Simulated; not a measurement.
# Pb2Bi2Cl2O4, Hartree-Fock: a self-consistent calculation at fixed positions

Program: an electronic-structure code (development build), plane waves with its own PAW datasets. The cell matches entry 9012425 of the Crystallography Open Database, at 0.988 times its volume per atom.

## Input

Lengths are in Å, energies in eV and positions fractional. Keys for the starting density, mixing and convergence are left out.

```yaml
crystal:
  lattice:
    - [-5.604106, 0.0, 0.0]
    - [0.0, -5.552318, 0.0]
    - [2.802053, 0.0, 6.187224]
  atoms:
    - { symbol: Pb, position: [0.385, 0.75, 0.77] }
    - { symbol: Pb, position: [0.615, 0.25, 0.23] }
    - { symbol: Bi, position: [0.09, 0.75, 0.18] }
    - { symbol: Bi, position: [0.91, 0.25, 0.82] }
    - { symbol: Cl, position: [0.75, 0.75, 0.5] }
    - { symbol: Cl, position: [0.25, 0.25, 0.5] }
    - { symbol: O, position: [0.75, 0.0, 0.0] }
    - { symbol: O, position: [0.25, 0.5, 0.0] }
    - { symbol: O, position: [0.25, 0.0, 0.0] }
    - { symbol: O, position: [0.75, 0.5, 0.0] }
kpoints:
  mp_grid: { grid: [2, 2, 2], shift: [0, 0, 0] }
magnetization:
  spin_polarized: false
scf:
  occupations: { method: gaussian, width: 0.0879 }
hamiltonian:
  pseudopotentials: { kind: paw }
  xc: hf
basis:
  ecutwfc: 420
```

## Result

The hybrid ran on the mesh above. Its free energy and density were then corrected to a 4×3×3 mesh, by adding the change that a PBE run showed between the two meshes.

- Free energy: -52432.2879 eV per cell, -5243.2288 eV per atom (its zero depends on the PAW datasets)
- Valence electrons: 96
- k-points at the start of the run: 6
- Spin: not polarised

Electrons near each atom are the smooth valence density's integral over a sphere (radii in Å: Pb 1.40, Bi 1.40, Cl 1.28, O 0.95). The spheres may overlap, only waves up to 11 Å⁻¹ are summed, and the values aren't ionic charges.

| Atom | Electrons |
|---|---|
| Pb 1 | 11.74 |
| Pb 2 | 11.74 |
| Bi 3 | 12.51 |
| Bi 4 | 12.51 |
| Cl 5 | 6.29 |
| Cl 6 | 6.29 |
| O 7 | 5.79 |
| O 8 | 5.79 |
| O 9 | 5.79 |
| O 10 | 5.79 |

Long-wave Fourier components of the smooth valence density, as its integral over the cell times exp(-iG·r), in electrons:

| h k l | d, Å | Re | Im |
|---|---|---|---|
| 0 0 1 | 6.187 | 24.1 | 0.00 |
| 1 0 0 | 5.105 | 3.03 | 0.00 |
| 1 0 -1 | 5.105 | 3.03 | 0.00 |
| 0 1 1 | 4.132 | -0.75 | 0.00 |
| 0 1 -1 | 4.132 | 0.75 | 0.00 |
| 1 1 0 | 3.758 | 13.0 | 0.00 |
| 1 1 -1 | 3.758 | -13.0 | 0.00 |
| 1 -1 0 | 3.758 | -13.0 | 0.00 |
| 1 -1 -1 | 3.758 | 13.0 | 0.00 |
| 1 0 1 | 3.322 | 7.03 | 0.00 |
| 1 0 -2 | 3.322 | 7.03 | 0.00 |
| 0 0 2 | 3.094 | 1.03 | 0.00 |
| 1 1 1 | 2.851 | 32.8 | 0.00 |
| 1 1 -2 | 2.851 | -32.8 | 0.00 |

This state isn't known to be the ground state.
